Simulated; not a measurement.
# B8Mo2Tm2, r2SCAN: a self-consistent calculation at fixed positions

Program: an electronic-structure code (development build), plane waves with its own PAW datasets. The cell is a known structure type with other elements put in, then strained and with its atoms displaced. It was generated, and needn't be a real material.

## Input

Lengths are in Å, energies in eV and positions fractional. Keys for the starting density, mixing and convergence are left out.

```yaml
crystal:
  lattice:
    - [3.666612, 4.622012, 0.014974]
    - [3.719584, -4.663044, 0.079515]
    - [-0.04763, 0.0252, -3.662341]
  atoms:
    - { symbol: B, position: [0.371728, 0.341275, 0.468566] }
    - { symbol: B, position: [0.650348, 0.636571, 0.452398] }
    - { symbol: Mo, position: [0.171704, 0.16753, 0.039245] }
    - { symbol: Mo, position: [0.830051, 0.825508, 0.040214] }
    - { symbol: B, position: [0.061495, 0.904761, 0.464409] }
    - { symbol: B, position: [0.922022, 0.102991, 0.525505] }
    - { symbol: B, position: [0.420602, 0.067504, 0.511968] }
    - { symbol: B, position: [0.621995, 0.911166, 0.500798] }
    - { symbol: B, position: [0.083992, 0.397637, 0.500473] }
    - { symbol: B, position: [0.91611, 0.626804, 0.604451] }
    - { symbol: Tm, position: [0.300141, 0.702128, 0.034795] }
    - { symbol: Tm, position: [0.675087, 0.323682, 0.012684] }
kpoints:
  mp_grid: { grid: [3, 3, 5], shift: [0.0, 0.5, 0.0] }
magnetization:
  spin_polarized: false
scf:
  occupations: { method: methfessel_paxton, width: 0.2245 }
  lower_state_search: standard
hamiltonian:
  pseudopotentials: { kind: paw }
  xc: r2scan
basis:
  ecutwfc: 500
```

## Result

- Free energy: -37034.1137 eV per cell, -3086.1761 eV per atom (its zero depends on the PAW datasets)
- Energy extrapolated to zero smearing: -37034.0984 eV per cell
- Valence electrons: 98
- k-points at the start of the run: 23
- Spin: not polarised

Electrons near each atom are the smooth valence density's integral over a sphere (radii in Å: B 1.15, Mo 1.40, Tm 1.40). The spheres may overlap, only waves up to 11 Å⁻¹ are summed, and the values aren't ionic charges.

| Atom | Electrons |
|---|---|
| B 1 | 3.28 |
| B 2 | 3.46 |
| Mo 3 | 13.17 |
| Mo 4 | 13.47 |
| B 5 | 3.58 |
| B 6 | 3.44 |
| B 7 | 3.17 |
| B 8 | 3.40 |
| B 9 | 3.10 |
| B 10 | 3.38 |
| Tm 11 | 21.05 |
| Tm 12 | 21.13 |

Long-wave Fourier components of the smooth valence density, as the integral over the cell of the density times exp(-iG·r), in electrons:

| h k l | d, Å | Re | Im |
|---|---|---|---|
| 0 1 0 | 5.810 | -2.25 | 1.77 |
| 1 0 0 | 5.748 | -2.72 | -0.27 |
| 1 -1 0 | 4.642 | -2.36 | -5.16 |
| 1 1 0 | 3.692 | 20.4 | 0.37 |
| 0 0 1 | 3.661 | 38.5 | -9.62 |
| 0 1 -1 | 3.138 | -7.78 | 1.39 |
| 1 0 -1 | 3.104 | -2.72 | -2.00 |
| 1 0 1 | 3.072 | -8.05 | -0.30 |
| 0 1 1 | 3.058 | -3.59 | 0.39 |
| 0 2 0 | 2.905 | -28.2 | 3.31 |
| 1 -1 1 | 2.894 | -7.83 | -5.62 |
| 2 0 0 | 2.874 | -26.0 | -3.25 |
| 1 -2 0 | 2.865 | 31.5 | 6.45 |
| 1 -1 -1 | 2.856 | -10.2 | -2.98 |

This state isn't known to be the ground state. Spin polarisation was switched off, and a magnetic state may lie much lower.
